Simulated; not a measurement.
# Ce4H4Ge4Co4, BLYP: a self-consistent calculation at fixed positions

Program: an electronic-structure code (development build), plane waves with its own PAW datasets. The cell is a slab in vacuum. It was generated, and needn't be a real material.

## Input

Lengths are in Å, energies in eV and positions fractional. Keys for the starting density, mixing and convergence are left out.

```yaml
crystal:
  lattice:
    - [4.074478, 0.0, 0.0]
    - [0.122605, 7.778175, 0.0]
    - [0.0, 0.0, 23.15070335]
  atoms:
    - { symbol: Ce, position: [0.234738, 0.663193, 0.45322924] }
    - { symbol: Ce, position: [0.181726, 0.649949, 0.62825917] }
    - { symbol: Ce, position: [0.78301, 0.337728, 0.37350985] }
    - { symbol: Ce, position: [0.755191, 0.313756, 0.53854472] }
    - { symbol: H, position: [0.748747, 0.480417, 0.45106376] }
    - { symbol: H, position: [0.68396, 0.460538, 0.62985584] }
    - { symbol: H, position: [0.218027, 0.506987, 0.36763708] }
    - { symbol: H, position: [0.275373, 0.470411, 0.54473589] }
    - { symbol: Ge, position: [0.218276, 0.156523, 0.45940805] }
    - { symbol: Ge, position: [0.236415, 0.150225, 0.63284053] }
    - { symbol: Ge, position: [0.718305, 0.848812, 0.36715947] }
    - { symbol: Ge, position: [0.768088, 0.837884, 0.53842416] }
    - { symbol: Co, position: [0.21493, 0.009583, 0.37096568] }
    - { symbol: Co, position: [0.241558, 0.993818, 0.53912357] }
    - { symbol: Co, position: [0.766585, 0.997995, 0.45887015] }
    - { symbol: Co, position: [0.731618, 0.974633, 0.62881252] }
kpoints:
  mp_grid: { grid: [5, 3, 1], shift: [0.5, 0.5, 0.0] }
magnetization:
  spin_polarized: true
scf:
  occupations: { method: fermi_dirac }
hamiltonian:
  pseudopotentials: { kind: paw }
  xc: blyp
efield:
  axis: 3
  dipole_correction: true
  amplitude: 0.235
basis:
  ecutwfc: 420
```

## Result

- Free energy: -64204.0227 eV per cell, -4012.7514 eV per atom (its zero depends on the PAW datasets)
- Energy extrapolated to zero smearing: -64203.4201 eV per cell
- Valence electrons: 176
- k-points at the start of the run: 8
- Spin: collinear, with every site's spin moment under 0.01 μB

Electrons near each atom are the smooth valence density's integral over a sphere (radii in Å: Ce 1.40, H 0.66, Ge 1.40, Co 1.39). The spheres may overlap, only waves up to 11 Å⁻¹ are summed, and the values aren't ionic charges.

| Atom | Electrons |
|---|---|
| Ce 1 | 9.31 |
| Ce 2 | 9.24 |
| Ce 3 | 9.31 |
| Ce 4 | 9.35 |
| H 5 | 0.71 |
| H 6 | 0.65 |
| H 7 | 0.68 |
| H 8 | 0.68 |
| Ge 9 | 13.47 |
| Ge 10 | 12.87 |
| Ge 11 | 12.96 |
| Ge 12 | 13.40 |
| Co 13 | 16.59 |
| Co 14 | 16.92 |
| Co 15 | 17.01 |
| Co 16 | 16.51 |

Long-wave Fourier components of the smooth valence density, as its integral over the cell times exp(-iG·r), in electrons:

| h k l | d, Å | Re | Im |
|---|---|---|---|
| 0 0 1 | 23.151 | -144 | -1.02 |
| 0 0 2 | 11.575 | 68.7 | 1.77 |
| 0 1 0 | 7.778 | 69.9 | 1.11 |
| 0 0 3 | 7.717 | 3.88 | -2.10 |
| 0 1 1 | 7.373 | -56.6 | -1.00 |
| 0 1 -1 | 7.373 | -58.5 | -0.30 |
| 0 1 2 | 6.456 | 28.1 | -0.08 |
| 0 1 -2 | 6.456 | 28.1 | -0.73 |
| 0 0 4 | 5.788 | -35.8 | 1.91 |
| 0 1 3 | 5.478 | -2.69 | 1.44 |
| 0 1 -3 | 5.478 | 4.06 | 1.25 |
| 0 1 4 | 4.643 | -5.48 | -2.19 |
| 0 1 -4 | 4.643 | -21.4 | -1.00 |
| 0 0 5 | 4.630 | 21.3 | -1.18 |

A later search on this cell and these settings reached a state 13 meV per atom lower, so the state above isn't the ground state. An open f shell has many self-consistent states, and a run often ends in a higher one.
